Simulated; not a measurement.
# Zr4Cu2S8, PBE: a self-consistent calculation at fixed positions

Program: an electronic-structure code (development build), plane waves with its own PAW datasets. The cell is a slab in vacuum. It was generated, and needn't be a real material.

## Input

Lengths are in Å, energies in eV and positions fractional. Keys for the starting density, mixing and convergence are left out.

```yaml
crystal:
  lattice:
    - [7.513181, 0.0, 0.0]
    - [3.763785, 6.462069, 0.0]
    - [0.0, 0.0, 21.7403522]
  atoms:
    - { symbol: Zr, position: [0.927029, 0.89413, 0.6084925] }
    - { symbol: Zr, position: [0.413493, 0.90211, 0.60902197] }
    - { symbol: Zr, position: [0.743279, 0.743433, 0.46297956] }
    - { symbol: Zr, position: [0.920583, 0.415306, 0.6058245] }
    - { symbol: Cu, position: [0.084958, 0.083233, 0.42838489] }
    - { symbol: Cu, position: [0.41491, 0.418468, 0.50247612] }
    - { symbol: S, position: [0.592986, 0.576506, 0.54149125] }
    - { symbol: S, position: [0.429998, 0.912914, 0.39583413] }
    - { symbol: S, position: [0.410229, 0.410667, 0.39332101] }
    - { symbol: S, position: [0.902704, 0.41476, 0.39190576] }
    - { symbol: S, position: [0.075659, 0.576969, 0.53439517] }
    - { symbol: S, position: [0.932226, 0.909128, 0.39097803] }
    - { symbol: S, position: [0.5737, 0.069237, 0.53895296] }
    - { symbol: S, position: [0.093585, 0.080321, 0.53736223] }
kpoints:
  mp_grid: { grid: [3, 3, 1], shift: [0.5, 0.0, 0.0] }
magnetization:
  spin_polarized: false
scf:
  occupations: { method: gaussian, width: 0.0128 }
  lower_state_search: "off"
hamiltonian:
  pseudopotentials: { kind: paw }
  xc: pbe
efield:
  axis: 3
  dipole_correction: true
basis:
  ecutwfc: 420
```

## Result

- Free energy: -37203.0300 eV per cell, -2657.3593 eV per atom (its zero depends on the PAW datasets)
- Energy extrapolated to zero smearing: -37203.0285 eV per cell
- Valence electrons: 134
- k-points at the start of the run: 5
- Spin: not polarised

Electrons near each atom are the smooth valence density's integral over a sphere (radii in Å: Zr 1.40, Cu 1.40, S 1.32). The spheres may overlap, only waves up to 11 Å⁻¹ are summed, and the values aren't ionic charges.

| Atom | Electrons |
|---|---|
| Zr 1 | 9.76 |
| Zr 2 | 9.85 |
| Zr 3 | 9.87 |
| Zr 4 | 9.87 |
| Cu 5 | 18.58 |
| Cu 6 | 18.51 |
| S 7 | 5.42 |
| S 8 | 5.13 |
| S 9 | 4.86 |
| S 10 | 5.09 |
| S 11 | 5.40 |
| S 12 | 5.03 |
| S 13 | 5.33 |
| S 14 | 5.33 |

Long-wave Fourier components of the smooth valence density, as its integral over the cell times exp(-iG·r), in electrons:

| h k l | d, Å | Re | Im |
|---|---|---|---|
| 0 0 1 | 21.740 | -116 | 2.20 |
| 0 0 2 | 10.870 | 72.3 | -1.99 |
| 0 0 3 | 7.247 | -22.9 | -0.75 |
| 1 1 0 | 6.498 | 1.60 | -10.5 |
| 1 0 0 | 6.492 | 8.64 | -4.05 |
| 0 1 0 | 6.462 | 6.90 | -0.55 |
| 1 1 1 | 6.226 | -3.51 | 2.23 |
| 1 1 -1 | 6.226 | -0.79 | 11.6 |
| 1 0 1 | 6.221 | -8.94 | 3.07 |
| 1 0 -1 | 6.221 | -1.12 | 5.88 |
| 0 1 1 | 6.194 | -9.39 | -0.23 |
| 0 1 -1 | 6.194 | 2.22 | 3.64 |
| 1 1 2 | 5.578 | 7.39 | 9.51 |
| 1 1 -2 | 5.578 | -0.67 | -4.87 |

This state isn't known to be the ground state.
